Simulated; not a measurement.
# Hf, PBE0: a self-consistent calculation at fixed positions

Program: an electronic-structure code (development build), plane waves with its own PAW datasets. The system is an isolated atom, molecule or cluster in a periodic box.

## Input

Lengths are in Å, energies in eV and positions fractional. Keys for the starting density, mixing and convergence are left out.

```yaml
crystal:
  lattice:
    - [10.334274, 0.0, 0.0]
    - [0.0, 10.334274, 0.0]
    - [0.0, 0.0, 10.334274]
  atoms:
    - { symbol: Hf, position: [0.5, 0.5, 0.5], spin: 2.0 }
kpoints:
  mp_grid: { grid: [1, 1, 1], shift: [0, 0, 0] }
magnetization:
  spin_polarized: true
scf:
  occupations: { method: fermi_dirac }
hamiltonian:
  pseudopotentials: { kind: paw }
  xc: pbe0
basis:
  ecutwfc: 420
```

## Result

- Free energy: -15713.1542 eV per cell, -15713.1542 eV per atom (its zero depends on the PAW datasets)
- Energy extrapolated to zero smearing: -15713.1542 eV per cell
- Valence electrons: 26
- k-points at the start of the run: 1
- Spin: collinear
- Total spin moment of the cell: about 2.0 μB

Electrons near each atom are the smooth valence density's integral over a sphere (radii in Å: Hf 1.40). The spheres may overlap, only waves up to 11 Å⁻¹ are summed, and the values aren't ionic charges. The spin moments are the program's own, from other spheres that don't overlap.

| Atom | Electrons | Spin moment, μB |
|---|---|---|
| Hf 1 | 23.70 | 2.00 |

Long-wave Fourier components of the smooth valence density, as its integral over the cell times exp(-iG·r), in electrons:

| h k l | d, Å | Re | Im |
|---|---|---|---|
| 0 0 1 | 10.334 | -24.8 | 0.00 |
| 0 1 0 | 10.334 | -24.8 | 0.00 |
| 1 0 0 | 10.334 | -24.8 | 0.00 |
| 0 1 1 | 7.307 | 23.8 | 0.00 |
| 0 1 -1 | 7.307 | 23.8 | 0.00 |
| 1 0 1 | 7.307 | 23.8 | 0.00 |
| 1 0 -1 | 7.307 | 23.8 | 0.00 |
| 1 1 0 | 7.307 | 23.8 | 0.00 |
| 1 -1 0 | 7.307 | 23.8 | 0.00 |
| 1 1 1 | 5.966 | -22.9 | 0.00 |
| 1 1 -1 | 5.966 | -22.9 | 0.00 |
| 1 -1 1 | 5.966 | -22.9 | 0.00 |
| 1 -1 -1 | 5.966 | -22.9 | 0.00 |
| 0 0 2 | 5.167 | 22.1 | 0.00 |

This state isn't known to be the ground state.
